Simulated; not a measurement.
# C6NH15, r2SCAN: a self-consistent calculation at fixed positions

Program: an electronic-structure code (development build), plane waves with its own PAW datasets. The system is an isolated atom, molecule or cluster in a periodic box.

## Input

Lengths are in Å, energies in eV and positions fractional. Keys for the starting density, mixing and convergence are left out.

```yaml
crystal:
  lattice:
    - [16.455817, 0.0, 0.0]
    - [0.0, 16.410228, 0.0]
    - [0.0, 0.0, 16.731327]
  atoms:
    - { symbol: C, position: [0.603873935, 0.444175933, 0.606914935] }
    - { symbol: C, position: [0.576846768, 0.410388962, 0.536731368] }
    - { symbol: "N", position: [0.59292777, 0.451805356, 0.47135813] }
    - { symbol: C, position: [0.5659655, 0.423889457, 0.398864418] }
    - { symbol: C, position: [0.546187939, 0.542128649, 0.482463744] }
    - { symbol: C, position: [0.454637692, 0.529620388, 0.478955013] }
    - { symbol: C, position: [0.423073461, 0.612583024, 0.472673774] }
    - { symbol: H, position: [0.564827901, 0.487819152, 0.634122664] }
    - { symbol: H, position: [0.619271715, 0.393051864, 0.659197821] }
    - { symbol: H, position: [0.653491967, 0.470985796, 0.596621296] }
    - { symbol: H, position: [0.504654029, 0.400562929, 0.53812554] }
    - { symbol: H, position: [0.594966896, 0.347470657, 0.527314875] }
    - { symbol: H, position: [0.50251771, 0.385788357, 0.402712549] }
    - { symbol: H, position: [0.559915603, 0.459847705, 0.340802179] }
    - { symbol: H, position: [0.606138492, 0.369162896, 0.375581681] }
    - { symbol: H, position: [0.576951275, 0.566999554, 0.523994512] }
    - { symbol: H, position: [0.56844546, 0.577715107, 0.423339699] }
    - { symbol: H, position: [0.443468531, 0.503455751, 0.533608728] }
    - { symbol: H, position: [0.428165092, 0.491982838, 0.439799152] }
    - { symbol: H, position: [0.346508033, 0.610720964, 0.455237459] }
    - { symbol: H, position: [0.444474448, 0.641557023, 0.419537183] }
    - { symbol: H, position: [0.434002832, 0.652529343, 0.531567823] }
kpoints:
  mp_grid: { grid: [1, 1, 1], shift: [0.0, 0.0, 0.0] }
magnetization:
  spin_polarized: false
scf:
  occupations: { method: gaussian, width: 0.0522 }
  lower_state_search: "off"
hamiltonian:
  pseudopotentials: { kind: paw }
  xc: r2scan
basis:
  ecutwfc: 500
```

## Result

- Free energy: -2132.2900 eV per cell, -96.9223 eV per atom (its zero depends on the PAW datasets)
- Energy extrapolated to zero smearing: -2132.2900 eV per cell
- Valence electrons: 44
- k-points at the start of the run: 1
- Spin: not polarised

Electrons near each atom are the smooth valence density's integral over a sphere (radii in Å: C 1.06, N 1.02, H 0.66). The spheres may overlap, only waves up to 11 Å⁻¹ are summed, and the values aren't ionic charges.

| Atom | Electrons |
|---|---|
| C 1 | 4.95 |
| C 2 | 5.24 |
| N 3 | 5.67 |
| C 4 | 4.64 |
| C 5 | 4.51 |
| C 6 | 4.95 |
| C 7 | 4.46 |
| H 8 | 0.92 |
| H 9 | 0.73 |
| H 10 | 1.10 |
| H 11 | 0.80 |
| H 12 | 0.90 |
| H 13 | 0.76 |
| H 14 | 0.82 |
| H 15 | 0.79 |
| H 16 | 1.08 |
| H 17 | 0.77 |
| H 18 | 0.98 |
| H 19 | 1.00 |
| H 20 | 0.69 |
| H 21 | 0.92 |
| H 22 | 0.76 |

Long-wave Fourier components of the smooth valence density, as its integral over the cell times exp(-iG·r), in electrons:

| h k l | d, Å | Re | Im |
|---|---|---|---|
| 0 0 1 | 16.731 | -39.1 | -2.09 |
| 1 0 0 | 16.456 | -37.9 | 8.71 |
| 0 1 0 | 16.410 | -38.0 | -3.29 |
| 1 0 1 | 11.732 | 32.1 | -4.50 |
| 1 0 -1 | 11.732 | 35.5 | -9.21 |
| 0 1 1 | 11.716 | 34.7 | 3.54 |
| 0 1 -1 | 11.716 | 32.7 | 0.39 |
| 1 1 0 | 11.620 | 39.4 | -5.47 |
| 1 -1 0 | 11.620 | 26.1 | -10.7 |
| 1 1 1 | 9.544 | -34.1 | 3.00 |
| 1 1 -1 | 9.544 | -35.8 | 6.81 |
| 1 -1 1 | 9.544 | -21.3 | 6.14 |
| 1 -1 -1 | 9.544 | -25.6 | 9.78 |
| 0 0 2 | 8.366 | 27.2 | 3.99 |

This state isn't known to be the ground state.
